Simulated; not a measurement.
# Hg4Zn4Se8, a composed functional: a self-consistent calculation at fixed positions

Program: an electronic-structure code (development build), plane waves with its own PAW datasets. The cell is a known structure type with other elements put in, then strained and with its atoms displaced. It was generated, and needn't be a real material.

## Input

Lengths are in Å, energies in eV and positions fractional. Keys for the starting density, mixing and convergence are left out.

```yaml
crystal:
  lattice:
    - [4.052465, 0.00566, 0.004911]
    - [0.019326, 13.878044, -0.119993]
    - [0.008553, -0.061202, 6.998317]
  atoms:
    - { symbol: Hg, position: [0.535485, 0.135109, 0.964736] }
    - { symbol: Hg, position: [0.507604, 0.851082, 0.467452] }
    - { symbol: Hg, position: [0.506382, 0.353511, 0.639329] }
    - { symbol: Hg, position: [0.515802, 0.65011, 0.132525] }
    - { symbol: Zn, position: [0.002927, 0.103792, 0.472955] }
    - { symbol: Zn, position: [0.026456, 0.897469, 0.98679] }
    - { symbol: Zn, position: [0.997033, 0.391887, 0.135241] }
    - { symbol: Zn, position: [0.945694, 0.614974, 0.658496] }
    - { symbol: Se, position: [0.472635, 0.470725, 0.847984] }
    - { symbol: Se, position: [0.521599, 0.527133, 0.371232] }
    - { symbol: Se, position: [0.001369, 0.22942, 0.854252] }
    - { symbol: Se, position: [0.043038, 0.781323, 0.329175] }
    - { symbol: Se, position: [0.505528, 0.25328, 0.345787] }
    - { symbol: Se, position: [0.485115, 0.738727, 0.82948] }
    - { symbol: Se, position: [0.524301, 0.023467, 0.196616] }
    - { symbol: Se, position: [0.534755, 0.989042, 0.691941] }
kpoints:
  mp_grid: { grid: [5, 2, 3], shift: [0.0, 0.5, 0.5] }
magnetization:
  spin_polarized: false
scf:
  occupations: { method: methfessel_paxton, width: 0.0216 }
  lower_state_search: "off"
hamiltonian:
  pseudopotentials: { kind: paw }
  xc: { exchange: { slater: 0.52, rpw86: 0.48 }, correlation: lyp }
basis:
  ecutwfc: 420
```

## Result

- Free energy: -111023.2057 eV per cell, -6938.9504 eV per atom (its zero depends on the PAW datasets)
- Energy extrapolated to zero smearing: -111023.2056 eV per cell
- Valence electrons: 256
- k-points at the start of the run: 15
- Spin: not polarised

Electrons near each atom are the smooth valence density's integral over a sphere (radii in Å: Hg 1.40, Zn 1.40, Se 1.40). The spheres may overlap, only waves up to 11 Å⁻¹ are summed, and the values aren't ionic charges.

| Atom | Electrons |
|---|---|
| Hg 1 | 18.88 |
| Hg 2 | 18.83 |
| Hg 3 | 18.90 |
| Hg 4 | 18.69 |
| Zn 5 | 10.78 |
| Zn 6 | 10.77 |
| Zn 7 | 10.74 |
| Zn 8 | 10.76 |
| Se 9 | 15.27 |
| Se 10 | 14.94 |
| Se 11 | 15.04 |
| Se 12 | 15.17 |
| Se 13 | 14.93 |
| Se 14 | 14.94 |
| Se 15 | 15.12 |
| Se 16 | 14.99 |

Long-wave Fourier components of the smooth valence density, as its integral over the cell times exp(-iG·r), in electrons:

| h k l | d, Å | Re | Im |
|---|---|---|---|
| 0 1 0 | 13.876 | 5.91 | -0.02 |
| 0 0 1 | 6.997 | 0.49 | 1.56 |
| 0 2 0 | 6.938 | -9.22 | -2.11 |
| 0 1 -1 | 6.292 | -14.1 | -4.06 |
| 0 1 1 | 6.205 | 15.3 | -12.6 |
| 0 2 -1 | 4.970 | 6.99 | -24.0 |
| 0 2 1 | 4.885 | -6.50 | -20.6 |
| 0 3 0 | 4.625 | -2.15 | -7.16 |
| 1 0 0 | 4.052 | -72.9 | 7.80 |
| 1 1 0 | 3.893 | 9.49 | 1.10 |
| 0 3 -1 | 3.890 | 4.09 | -16.2 |
| 1 -1 0 | 3.887 | 1.06 | 2.70 |
| 0 3 1 | 3.828 | 4.85 | -4.42 |
| 1 0 1 | 3.511 | 4.20 | -4.91 |

This state isn't known to be the ground state.
